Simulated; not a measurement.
# SmO5C3H3, revPBE +U: a self-consistent calculation at fixed positions

Program: an electronic-structure code (development build), plane waves with its own PAW datasets. The cell is a crystal's, with a point defect. It was generated, and needn't be a real material.

## Input

Lengths are in Å, energies in eV and positions fractional. Keys for the starting density, mixing and convergence are left out.

```yaml
crystal:
  lattice:
    - [5.335713, 3.086764, 1.375056]
    - [-5.32769, 3.087534, 1.341752]
    - [0.004679, -6.166384, 1.34041]
  atoms:
    - { symbol: Sm, position: [0.844338, 0.839846, 0.842948] }
    - { symbol: O, position: [0.962675, 0.563745, 0.963188] }
    - { symbol: O, position: [0.9593, 0.96085, 0.559511] }
    - { symbol: O, position: [0.569464, 0.968146, 0.970065] }
    - { symbol: O, position: [0.253084, 0.514272, 0.255519] }
    - { symbol: O, position: [0.514719, 0.253524, 0.254388] }
    - { symbol: C, position: [0.232159, 0.691845, 0.233131] }
    - { symbol: C, position: [0.229347, 0.227606, 0.68887] }
    - { symbol: C, position: [0.696528, 0.231746, 0.231768] }
    - { symbol: H, position: [0.478474, 0.997158, 0.478536] }
    - { symbol: H, position: [0.466429, 0.46366, 0.981843] }
    - { symbol: H, position: [0.984625, 0.465967, 0.469184] }
kpoints:
  mp_grid: { grid: [5, 5, 5], shift: [0.0, 0.5, 0.5] }
magnetization:
  spin_polarized: true
scf:
  occupations: { method: methfessel_paxton, width: 0.1076 }
hamiltonian:
  pseudopotentials: { kind: paw }
  xc: revpbe
  hubbard:
    projectors: all-electron-ortho-atomic
    sites: [{ species: Sm, l: f, u_eff: 4.56 }]
basis:
  ecutwfc: 420
```

## Result

- Free energy: -11898.7857 eV per cell, -991.5655 eV per atom (its zero depends on the PAW datasets)
- Energy extrapolated to zero smearing: -11898.7825 eV per cell
- Valence electrons: 61
- k-points at the start of the run: 63
- Spin: collinear
- Total spin moment of the cell: about 5.9 μB

Electrons near each atom are the smooth valence density's integral over a sphere (radii in Å: Sm 1.40, O 0.95, C 1.06, H 0.66). The spheres may overlap, only waves up to 11 Å⁻¹ are summed, and the values aren't ionic charges. The spin moments are the program's own, from other spheres that don't overlap.

| Atom | Electrons | Spin moment, μB |
|---|---|---|
| Sm 1 | 13.58 | 5.32 |
| O 2 | 5.98 | -0.01 |
| O 3 | 5.90 | 0.07 |
| O 4 | 6.05 | 0.00 |
| O 5 | 6.02 | -0.01 |
| O 6 | 5.98 | -0.01 |
| C 7 | 5.64 | 0.00 |
| C 8 | 4.59 | 0.04 |
| C 9 | 5.78 | 0.00 |
| H 10 | 0.84 | 0.00 |
| H 11 | 0.87 | 0.03 |
| H 12 | 0.91 | 0.00 |

Eigenvalues of the Hubbard occupation matrices (spin up; spin down):

- Sm 1 4f: 0.01 0.48 1.00 1.00 1.00 1.00 1.00; 0.00 0.00 0.00 0.00 0.00 0.01 0.01

Long-wave Fourier components of the smooth valence density, as its integral over the cell times exp(-iG·r), in electrons:

| h k l | d, Å | Re | Im |
|---|---|---|---|
| 0 1 -1 | 5.340 | 10.6 | -5.03 |
| 1 0 -1 | 5.339 | 10.5 | -5.32 |
| 1 -1 0 | 5.332 | 4.62 | -0.27 |
| 1 0 0 | 3.725 | 4.86 | 5.59 |
| 0 0 1 | 3.710 | 9.25 | -0.25 |
| 0 1 0 | 3.710 | 4.56 | 5.18 |
| 1 1 -2 | 3.084 | -0.65 | -1.42 |
| 1 -2 1 | 3.080 | -5.11 | 2.47 |
| 2 -1 -1 | 3.080 | -4.97 | -3.18 |
| 1 1 -1 | 3.056 | -14.3 | 15.0 |
| 1 -1 1 | 3.054 | -5.25 | 14.5 |
| 1 -1 -1 | 3.037 | -6.01 | -14.8 |
| 0 2 -2 | 2.670 | 21.3 | 0.65 |
| 2 0 -2 | 2.670 | 21.3 | 0.20 |

A later search on this cell and these settings reached a lower state, so the state above isn't the ground state. An open f shell has many self-consistent states, and a run often ends in a higher one.
